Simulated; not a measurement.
# Se8SbI3, r2SCAN: a self-consistent calculation at fixed positions

Program: an electronic-structure code (development build), plane waves with its own PAW datasets. The cell is a known structure type with other elements put in, then strained and with its atoms displaced. It was generated, and needn't be a real material.

## Input

Lengths are in Å, energies in eV and positions fractional. Keys for the starting density, mixing and convergence are left out.

```yaml
crystal:
  lattice:
    - [6.890439, 0.11952, 0.074301]
    - [1.130877, 6.667947, -0.017719]
    - [1.027436, 0.060634, 7.450174]
  atoms:
    - { symbol: Se, position: [0.480135, 0.247282, 0.936286] }
    - { symbol: Se, position: [0.491648, 0.74658, 0.058363] }
    - { symbol: Se, position: [0.814018, 0.204121, 0.483786] }
    - { symbol: Se, position: [0.146092, 0.775129, 0.510947] }
    - { symbol: Se, position: [0.713415, 0.691384, 0.459672] }
    - { symbol: Se, position: [0.251892, 0.273061, 0.585796] }
    - { symbol: Sb, position: [0.025266, 0.536138, 0.493748] }
    - { symbol: I, position: [0.001821, 0.991928, 0.009886] }
    - { symbol: I, position: [0.665129, 0.225759, 0.189418] }
    - { symbol: I, position: [0.36573, 0.748353, 0.819994] }
    - { symbol: Se, position: [0.114496, 0.458712, 0.203951] }
    - { symbol: Se, position: [0.901712, 0.523696, 0.791575] }
kpoints:
  mp_grid: { grid: [3, 3, 3], shift: [0.0, 0.0, 0.5] }
magnetization:
  spin_polarized: false
scf:
  occupations: { method: fermi_dirac }
  lower_state_search: "off"
hamiltonian:
  pseudopotentials: { kind: paw }
  xc: r2scan
basis:
  ecutwfc: 500
```

## Result

- Free energy: -72891.3823 eV per cell, -6074.2819 eV per atom (its zero depends on the PAW datasets)
- Energy extrapolated to zero smearing: -72891.1511 eV per cell
- Valence electrons: 194
- k-points at the start of the run: 14
- Spin: not polarised

Electrons near each atom are the smooth valence density's integral over a sphere (radii in Å: Se 1.40, Sb 1.40, I 1.40). The spheres may overlap, only waves up to 11 Å⁻¹ are summed, and the values aren't ionic charges.

| Atom | Electrons |
|---|---|
| Se 1 | 14.89 |
| Se 2 | 15.29 |
| Se 3 | 14.80 |
| Se 4 | 15.71 |
| Se 5 | 15.09 |
| Se 6 | 15.02 |
| Sb 7 | 14.63 |
| I 8 | 15.04 |
| I 9 | 15.14 |
| I 10 | 15.35 |
| Se 11 | 15.13 |
| Se 12 | 15.04 |

Long-wave Fourier components of the smooth valence density, as its integral over the cell times exp(-iG·r), in electrons:

| h k l | d, Å | Re | Im |
|---|---|---|---|
| 0 0 1 | 7.439 | -7.02 | 2.14 |
| 1 0 0 | 6.703 | 15.4 | -2.89 |
| 0 1 0 | 6.647 | -25.2 | 1.93 |
| 1 0 1 | 5.382 | -18.2 | -5.78 |
| 1 1 0 | 5.219 | -1.01 | 3.98 |
| 0 1 1 | 4.959 | 7.27 | -5.39 |
| 0 1 -1 | 4.954 | 30.8 | -0.13 |
| 1 0 -1 | 4.656 | -49.4 | -1.90 |
| 1 1 1 | 4.521 | 35.0 | -10.3 |
| 1 -1 0 | 4.341 | -28.4 | 2.81 |
| 1 1 -1 | 4.061 | 7.26 | 2.50 |
| 1 -1 1 | 3.911 | 22.9 | 8.40 |
| 0 0 2 | 3.719 | 43.3 | -3.81 |
| 1 -1 -1 | 3.606 | -9.25 | -0.14 |

This state isn't known to be the ground state.
